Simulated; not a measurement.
# FeMn2, HSE06: a self-consistent calculation at fixed positions

Program: an electronic-structure code (development build), plane waves with its own PAW datasets. The cell is a known structure type with other elements put in, at an estimated volume. It was generated, and needn't be a real material.

## Input

Lengths are in Å, energies in eV and positions fractional. Keys for the starting density, mixing and convergence are left out.

```yaml
crystal:
  lattice:
    - [2.932563, 0.0, 0.0]
    - [-1.466282, 2.539678, 0.0]
    - [0.0, 0.0, 4.873439]
  atoms:
    - { symbol: Fe, position: [0.0, 0.0, 0.0], spin: 4.0 }
    - { symbol: Mn, position: [0.33333, 0.66667, 0.25], spin: -4.5 }
    - { symbol: Mn, position: [0.66667, 0.33333, 0.75], spin: 4.5 }
kpoints:
  mp_grid: { grid: [7, 7, 4], shift: [0, 0, 0] }
magnetization:
  spin_polarized: true
scf:
  occupations: { method: gaussian, width: 0.0704 }
hamiltonian:
  pseudopotentials: { kind: paw }
  xc: hse06
basis:
  ecutwfc: 420
```

## Result

- Free energy: -12269.2956 eV per cell, -4089.7652 eV per atom (its zero depends on the PAW datasets)
- Energy extrapolated to zero smearing: -12269.2952 eV per cell
- Valence electrons: 46
- k-points at the start of the run: 28
- Spin: collinear
- Total spin moment of the cell: about 1.8 μB

Electrons near each atom are the smooth valence density's integral over a sphere (radii in Å: Fe 1.40, Mn 1.40). The spheres may overlap, only waves up to 11 Å⁻¹ are summed, and the values aren't ionic charges. The spin moments are the program's own, from other spheres that don't overlap.

| Atom | Electrons | Spin moment, μB |
|---|---|---|
| Fe 1 | 17.57 | 1.53 |
| Mn 2 | 15.21 | -3.20 |
| Mn 3 | 15.23 | 3.31 |

Long-wave Fourier components of the smooth valence density, as its integral over the cell times exp(-iG·r), in electrons:

| h k l | d, Å | Re | Im |
|---|---|---|---|
| 0 0 1 | 4.873 | 14.0 | 0.03 |
| 0 1 0 | 2.540 | 1.12 | -0.02 |
| 1 0 0 | 2.540 | 1.12 | 0.02 |
| 1 -1 0 | 2.540 | 1.12 | -0.02 |
| 0 0 2 | 2.437 | -8.05 | -0.05 |
| 0 1 1 | 2.252 | 23.9 | 0.01 |
| 0 1 -1 | 2.252 | -5.21 | 0.02 |
| 1 0 1 | 2.252 | -5.21 | -0.02 |
| 1 0 -1 | 2.252 | 23.9 | -0.01 |
| 1 -1 1 | 2.252 | 23.9 | 0.01 |
| 1 -1 -1 | 2.252 | -5.21 | 0.02 |
| 0 1 2 | 1.758 | 13.8 | -0.03 |
| 0 1 -2 | 1.758 | 13.8 | 0.03 |
| 1 0 2 | 1.758 | 13.8 | -0.03 |

This state isn't known to be the ground state.
